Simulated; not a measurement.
# YAg4Sb2, a composed functional: a self-consistent calculation at fixed positions

Program: an electronic-structure code (development build), plane waves with its own PAW datasets. The cell is a known structure type with other elements put in, then strained and with its atoms displaced. It was generated, and needn't be a real material.

## Input

Lengths are in Å, energies in eV and positions fractional. Keys for the starting density, mixing and convergence are left out.

```yaml
crystal:
  lattice:
    - [4.64918, 0.000911, 0.006134]
    - [-2.323801, 4.030649, 0.001537]
    - [0.01027, -2.678043, 8.17873]
  atoms:
    - { symbol: "Y", position: [0.994565, 0.996978, 0.008756] }
    - { symbol: Ag, position: [0.12269, 0.284495, 0.426674] }
    - { symbol: Ag, position: [0.84625, 0.73219, 0.582899] }
    - { symbol: Ag, position: [0.431057, 0.859679, 0.295057] }
    - { symbol: Ag, position: [0.549252, 0.110125, 0.683126] }
    - { symbol: Sb, position: [0.254567, 0.503078, 0.75369] }
    - { symbol: Sb, position: [0.741668, 0.480142, 0.243663] }
kpoints:
  mp_grid: { grid: [3, 3, 1], shift: [0, 0, 0] }
magnetization:
  spin_polarized: false
scf:
  occupations: { method: cold, width: 0.0144 }
hamiltonian:
  pseudopotentials: { kind: paw }
  xc:
    exchange: pbe
    correlation: pbe
    exx: { coeff: 0.472, omega: 0.103 }
basis:
  ecutwfc: 420
```

## Result

The hybrid ran on the mesh above. Its free energy and density were then corrected to a 5×5×3 mesh, by adding the change that a PBE run showed between the two meshes.

- Free energy: -47228.1189 eV per cell, -6746.8741 eV per atom (its zero depends on the PAW datasets)
- Valence electrons: 117
- k-points at the start of the run: 5
- Spin: not polarised

Electrons near each atom are the smooth valence density's integral over a sphere (radii in Å: Y 1.40, Ag 1.40, Sb 1.40). The spheres may overlap, only waves up to 11 Å⁻¹ are summed, and the values aren't ionic charges.

| Atom | Electrons |
|---|---|
| Y 1 | 8.60 |
| Ag 2 | 18.16 |
| Ag 3 | 18.17 |
| Ag 4 | 18.21 |
| Ag 5 | 18.21 |
| Sb 6 | 13.24 |
| Sb 7 | 13.25 |

Long-wave Fourier components of the smooth valence density, as its integral over the cell times exp(-iG·r), in electrons:

| h k l | d, Å | Re | Im |
|---|---|---|---|
| 0 0 1 | 8.182 | -33.3 | -0.41 |
| 0 0 2 | 4.091 | -21.2 | -5.30 |
| 1 0 0 | 3.977 | -2.81 | 0.36 |
| 0 1 -1 | 3.976 | -1.41 | -0.58 |
| 1 -1 0 | 3.973 | -2.22 | 3.92 |
| 0 1 0 | 3.832 | 1.17 | 1.22 |
| 1 -1 1 | 3.827 | -0.57 | 0.41 |
| 1 0 -1 | 3.823 | -1.51 | -0.41 |
| 1 0 1 | 3.373 | -0.74 | -1.54 |
| 0 1 -2 | 3.366 | -2.02 | 1.36 |
| 1 -1 -1 | 3.365 | -1.67 | -4.93 |
| 0 1 1 | 3.119 | 5.88 | 2.15 |
| 1 -1 2 | 3.115 | 8.88 | 0.06 |
| 1 0 -2 | 3.109 | 10.1 | -1.28 |

This state isn't known to be the ground state.
